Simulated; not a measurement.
# Pd2I6Ag2, PBE: a self-consistent calculation at fixed positions

Program: an electronic-structure code (development build), plane waves with its own PAW datasets. The cell is a slab in vacuum. It was generated, and needn't be a real material.

## Input

Lengths are in Å, energies in eV and positions fractional. Keys for the starting density, mixing and convergence are left out.

```yaml
crystal:
  lattice:
    - [7.914616, 0.0, 0.0]
    - [3.866974, -13.38043, 0.0]
    - [0.0, 0.0, 12.927083]
  atoms:
    - { symbol: Pd, position: [0.967289, 0.905657, 0.054523] }
    - { symbol: Pd, position: [0.315606, 0.188639, 0.179881] }
    - { symbol: I, position: [0.685425, 0.034882, 0.111361] }
    - { symbol: I, position: [0.110073, 0.032705, 0.098491] }
    - { symbol: I, position: [0.222879, 0.791998, 0.002183] }
    - { symbol: I, position: [0.531455, 0.340448, 0.255573] }
    - { symbol: I, position: [0.619682, 0.570953, 0.100804] }
    - { symbol: I, position: [0.267695, 0.269099, 0.008177] }
    - { symbol: Ag, position: [0.159795, 0.553448, 0.119049] }
    - { symbol: Ag, position: [0.511646, 0.826531, 0.255939] }
kpoints:
  mp_grid: { grid: [3, 2, 1], shift: [0.0, 0.5, 0.0] }
magnetization:
  spin_polarized: false
scf:
  occupations: { method: fermi_dirac }
  lower_state_search: "off"
hamiltonian:
  pseudopotentials: { kind: paw }
  xc: pbe
basis:
  ecutwfc: 420
```

## Result

- Free energy: -74197.9048 eV per cell, -7419.7905 eV per atom (its zero depends on the PAW datasets)
- Energy extrapolated to zero smearing: -74197.7215 eV per cell
- Valence electrons: 176
- k-points at the start of the run: 3
- Spin: not polarised

Electrons near each atom are the smooth valence density's integral over a sphere (radii in Å: Pd 1.40, I 1.40, Ag 1.40). The spheres may overlap, only waves up to 11 Å⁻¹ are summed, and the values aren't ionic charges.

| Atom | Electrons |
|---|---|
| Pd 1 | 17.59 |
| Pd 2 | 17.01 |
| I 3 | 15.05 |
| I 4 | 15.09 |
| I 5 | 15.21 |
| I 6 | 14.95 |
| I 7 | 14.96 |
| I 8 | 15.06 |
| Ag 9 | 17.64 |
| Ag 10 | 17.66 |

Long-wave Fourier components of the smooth valence density, as its integral over the cell times exp(-iG·r), in electrons:

| h k l | d, Å | Re | Im |
|---|---|---|---|
| 0 1 0 | 13.380 | 22.9 | 1.63 |
| 0 0 1 | 12.927 | 109 | -100 |
| 0 1 1 | 9.297 | 13.6 | -2.78 |
| 0 1 -1 | 9.297 | 24.3 | 15.5 |
| 1 0 0 | 7.604 | -18.4 | -37.8 |
| 1 1 0 | 7.576 | 5.53 | 16.4 |
| 0 2 0 | 6.690 | 1.05 | 7.90 |
| 1 0 1 | 6.554 | 7.41 | -2.77 |
| 1 0 -1 | 6.554 | 26.3 | -62.4 |
| 1 1 1 | 6.536 | 17.6 | 21.4 |
| 1 1 -1 | 6.536 | 4.59 | 10.2 |
| 0 0 2 | 6.463 | 13.3 | -82.7 |
| 0 2 1 | 5.942 | 13.7 | -13.1 |
| 0 2 -1 | 5.942 | 11.4 | -1.58 |

This state isn't known to be the ground state.
